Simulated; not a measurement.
# SeHo, B3LYP: a self-consistent calculation at fixed positions

Program: an electronic-structure code (development build), plane waves with its own PAW datasets. The cell is strained, with displaced atoms. It was generated, and needn't be a real material.

## Input

Lengths are in Å, energies in eV and positions fractional. Keys for the starting density, mixing and convergence are left out.

```yaml
crystal:
  lattice:
    - [-0.023285, 2.841667, 2.841918]
    - [2.805122, 0.000557, 2.818075]
    - [2.812488, 2.82519, -0.006809]
  atoms:
    - { symbol: Se, position: [0.484528, 0.459724, 0.549829] }
    - { symbol: Ho, position: [0.976822, 0.013422, 0.01164], spin: 4.0 }
kpoints:
  mp_grid: { grid: [3, 3, 3], shift: [0, 0, 0] }
magnetization:
  spin_polarized: true
scf:
  occupations: { method: fermi_dirac }
hamiltonian:
  pseudopotentials: { kind: paw }
  xc: b3lyp
basis:
  ecutwfc: 420
```

## Result

The hybrid ran on the mesh above. Its free energy and density were then corrected to a 6×6×6 mesh, by adding the change that a BLYP run showed between the two meshes.

- Free energy: -16814.6288 eV per cell, -8407.3144 eV per atom (its zero depends on the PAW datasets)
- Valence electrons: 37
- k-points at the start of the run: 14
- Spin: collinear
- Total spin moment of the cell: about 3.3 μB

Electrons near each atom are the smooth valence density's integral over a sphere (radii in Å: Se 1.40, Ho 1.40). The spheres may overlap, only waves up to 11 Å⁻¹ are summed, and the values aren't ionic charges. The spin moments are the program's own, from other spheres that don't overlap.

| Atom | Electrons | Spin moment, μB |
|---|---|---|
| Se 1 | 15.33 | -0.01 |
| Ho 2 | 19.01 | 3.48 |

Long-wave Fourier components of the smooth valence density, as its integral over the cell times exp(-iG·r), in electrons:

| h k l | d, Å | Re | Im |
|---|---|---|---|
| 1 0 0 | 3.291 | 2.69 | 0.97 |
| 0 0 1 | 3.266 | 3.30 | 2.53 |
| 1 1 1 | 3.255 | 2.78 | -0.60 |
| 0 1 0 | 3.254 | 3.09 | -4.11 |
| 1 1 0 | 2.833 | 22.9 | 4.43 |
| 1 0 1 | 2.833 | 23.3 | -1.32 |
| 0 1 1 | 2.820 | 23.4 | -2.67 |
| 1 0 -1 | 2.010 | 16.4 | 5.18 |
| 2 1 1 | 2.009 | 17.1 | 2.31 |
| 1 -1 0 | 2.004 | 16.9 | 0.94 |
| 0 1 -1 | 1.997 | 16.0 | 4.07 |
| 1 1 2 | 1.993 | 16.8 | -2.91 |
| 1 2 1 | 1.988 | 16.7 | 1.32 |
| 2 1 0 | 1.717 | 1.60 | -1.24 |

This state isn't known to be the ground state. A hybrid can settle in a wrong state on a partly filled d or f shell, so these values are doubtful.
